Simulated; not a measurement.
# PrGe2, PBE: a self-consistent calculation at fixed positions

Program: an electronic-structure code (development build), plane waves with its own PAW datasets. The cell is a known structure type with other elements put in, then strained and with its atoms displaced. It was generated, and needn't be a real material.

## Input

Lengths are in Å, energies in eV and positions fractional. Keys for the starting density, mixing and convergence are left out.

```yaml
crystal:
  lattice:
    - [0.004439, 3.642539, 0.031881]
    - [3.517055, 0.004439, -0.088124]
    - [1.87913, 1.780661, -5.04986]
  atoms:
    - { symbol: Pr, position: [0.005535, 0.981944, 0.990804] }
    - { symbol: Ge, position: [0.350946, 0.377454, 0.300903] }
    - { symbol: Ge, position: [0.654734, 0.669586, 0.666619] }
kpoints:
  mp_grid: { grid: [5, 6, 4], shift: [0.5, 0.0, 0.0] }
magnetization:
  spin_polarized: false
scf:
  occupations: { method: fermi_dirac }
  lower_state_search: "off"
hamiltonian:
  pseudopotentials: { kind: paw }
  xc: pbe
basis:
  ecutwfc: 420
```

## Result

- Free energy: -15524.4605 eV per cell, -5174.8202 eV per atom (its zero depends on the PAW datasets)
- Energy extrapolated to zero smearing: -15524.2755 eV per cell
- Valence electrons: 41
- k-points at the start of the run: 62
- Spin: not polarised

Electrons near each atom are the smooth valence density's integral over a sphere (radii in Å: Pr 1.40, Ge 1.40). The spheres may overlap, only waves up to 11 Å⁻¹ are summed, and the values aren't ionic charges.

| Atom | Electrons |
|---|---|
| Pr 1 | 10.62 |
| Ge 2 | 12.88 |
| Ge 3 | 12.83 |

Long-wave Fourier components of the smooth valence density, as the integral over the cell of the density times exp(-iG·r), in electrons:

| h k l | d, Å | Re | Im |
|---|---|---|---|
| 0 0 1 | 5.017 | -0.48 | -0.48 |
| 1 0 0 | 3.443 | -5.35 | -0.02 |
| 1 0 1 | 3.405 | -3.88 | -0.74 |
| 0 1 1 | 3.368 | -3.37 | 1.60 |
| 0 1 0 | 3.267 | -5.97 | 2.57 |
| 1 1 1 | 2.533 | 21.2 | -0.54 |
| 1 -1 0 | 2.525 | 21.2 | 1.64 |
| 0 0 2 | 2.508 | -7.18 | -1.86 |
| 1 0 -1 | 2.485 | 20.7 | -2.38 |
| 0 1 2 | 2.484 | 21.0 | 1.89 |
| 1 0 2 | 2.442 | 20.4 | 3.43 |
| 0 1 -1 | 2.366 | 19.2 | -3.77 |
| 1 -1 -1 | 2.299 | -3.78 | -0.89 |
| 1 1 2 | 2.282 | -4.96 | 0.32 |

This state isn't known to be the ground state. Spin polarisation was switched off, and a magnetic state may lie much lower.
